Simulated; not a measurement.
# PrV2, r2SCAN: a self-consistent calculation at fixed positions

Program: an electronic-structure code (development build), plane waves with its own PAW datasets. The cell is a known structure type with other elements put in, at an estimated volume. It was generated, and needn't be a real material.

## Input

Lengths are in Å, energies in eV and positions fractional. Keys for the starting density, mixing and convergence are left out.

```yaml
crystal:
  lattice:
    - [4.05142212, 0.0, 0.0]
    - [-2.02571106, 3.50863771, 0.0]
    - [0.0, 0.0, 4.05236833]
  atoms:
    - { symbol: Pr, position: [0.0, 0.0, 0.0] }
    - { symbol: V, position: [0.3333, 0.6667, 0.5] }
    - { symbol: V, position: [0.6666, 0.3333, 0.5] }
kpoints:
  mp_grid: { grid: [5, 5, 5], shift: [0.0, 0.0, 0.5] }
magnetization:
  spin_polarized: false
scf:
  occupations: { method: fermi_dirac }
  lower_state_search: standard
hamiltonian:
  pseudopotentials: { kind: paw }
  xc: r2scan
basis:
  ecutwfc: 500
```

## Result

- Free energy: -12779.5297 eV per cell, -4259.8432 eV per atom (its zero depends on the PAW datasets)
- Energy extrapolated to zero smearing: -12779.3606 eV per cell
- Valence electrons: 39
- k-points at the start of the run: 27
- Spin: not polarised

Electrons near each atom are the smooth valence density's integral over a sphere (radii in Å: Pr 1.40, V 1.40). The spheres may overlap, only waves up to 11 Å⁻¹ are summed, and the values aren't ionic charges.

| Atom | Electrons |
|---|---|
| Pr 1 | 10.54 |
| V 2 | 12.51 |
| V 3 | 12.51 |

Long-wave Fourier components of the smooth valence density, as its integral over the cell times exp(-iG·r), in electrons:

| h k l | d, Å | Re | Im |
|---|---|---|---|
| 0 0 1 | 4.052 | -12.1 | 0.00 |
| 0 1 0 | 3.509 | -2.46 | 0.00 |
| 1 0 0 | 3.509 | -2.47 | 0.00 |
| 1 -1 0 | 3.509 | -2.47 | 0.00 |
| 0 1 1 | 2.652 | 12.1 | 0.00 |
| 0 1 -1 | 2.652 | 12.1 | 0.00 |
| 1 0 1 | 2.652 | 12.1 | 0.00 |
| 1 0 -1 | 2.652 | 12.1 | 0.00 |
| 1 -1 1 | 2.652 | 12.1 | 0.00 |
| 1 -1 -1 | 2.652 | 12.1 | 0.00 |
| 0 0 2 | 2.026 | 14.1 | 0.00 |
| 1 1 0 | 2.026 | 13.9 | 0.00 |
| 1 -2 0 | 2.026 | 13.9 | 0.00 |
| 2 -1 0 | 2.026 | 13.9 | 0.01 |

This state isn't known to be the ground state.
